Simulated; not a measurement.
# Cr3, PBE: a self-consistent calculation at fixed positions

Program: an electronic-structure code (development build), plane waves with its own PAW datasets. The system is an isolated atom, molecule or cluster in a periodic box.

## Input

Lengths are in Å, energies in eV and positions fractional. Keys for the starting density, mixing and convergence are left out.

```yaml
crystal:
  lattice:
    - [12.17495, 0.0, 0.0]
    - [0.0, 12.17495, 0.0]
    - [0.0, 0.0, 12.17495]
  atoms:
    - { symbol: Cr, position: [0.5, 0.5, 0.5], spin: 3 }
    - { symbol: Cr, position: [0.5, 0.5, 0.306394096], spin: 3 }
    - { symbol: Cr, position: [0.5, 0.5, 0.693605904], spin: 3 }
kpoints:
  mp_grid: { grid: [1, 1, 1], shift: [0.0, 0.0, 0.0] }
magnetization:
  spin_polarized: true
scf:
  occupations: { method: gaussian, width: 0.0265 }
hamiltonian:
  pseudopotentials: { kind: paw }
  xc: pbe
basis:
  ecutwfc: 420
```

## Result

- Free energy: -10123.1030 eV per cell, -3374.3677 eV per atom (its zero depends on the PAW datasets)
- Energy extrapolated to zero smearing: -10123.1030 eV per cell
- Valence electrons: 42
- k-points at the start of the run: 1
- Spin: collinear
- Total spin moment of the cell: about 6.0 μB

Electrons near each atom are the smooth valence density's integral over a sphere (radii in Å: Cr 1.40). The spheres may overlap, only waves up to 11 Å⁻¹ are summed, and the values aren't ionic charges. The spin moments are the program's own, from other spheres that don't overlap.

| Atom | Electrons | Spin moment, μB |
|---|---|---|
| Cr 1 | 13.11 | -3.46 |
| Cr 2 | 12.93 | 3.79 |
| Cr 3 | 12.93 | 3.79 |

Long-wave Fourier components of the smooth valence density, as its integral over the cell times exp(-iG·r), in electrons:

| h k l | d, Å | Re | Im |
|---|---|---|---|
| 0 0 1 | 12.175 | -23.2 | 0.00 |
| 0 1 0 | 12.175 | -40.7 | 0.00 |
| 1 0 0 | 12.175 | -40.7 | 0.00 |
| 0 1 1 | 8.609 | 22.5 | 0.00 |
| 0 1 -1 | 8.609 | 22.5 | 0.00 |
| 1 0 1 | 8.609 | 22.5 | 0.00 |
| 1 0 -1 | 8.609 | 22.5 | 0.00 |
| 1 1 0 | 8.609 | 39.5 | 0.00 |
| 1 -1 0 | 8.609 | 39.5 | 0.00 |
| 1 1 1 | 7.029 | -21.9 | 0.00 |
| 1 1 -1 | 7.029 | -21.9 | 0.00 |
| 1 -1 1 | 7.029 | -21.9 | 0.00 |
| 1 -1 -1 | 7.029 | -21.9 | 0.00 |
| 0 0 2 | 6.088 | -6.22 | 0.00 |

This state isn't known to be the ground state.
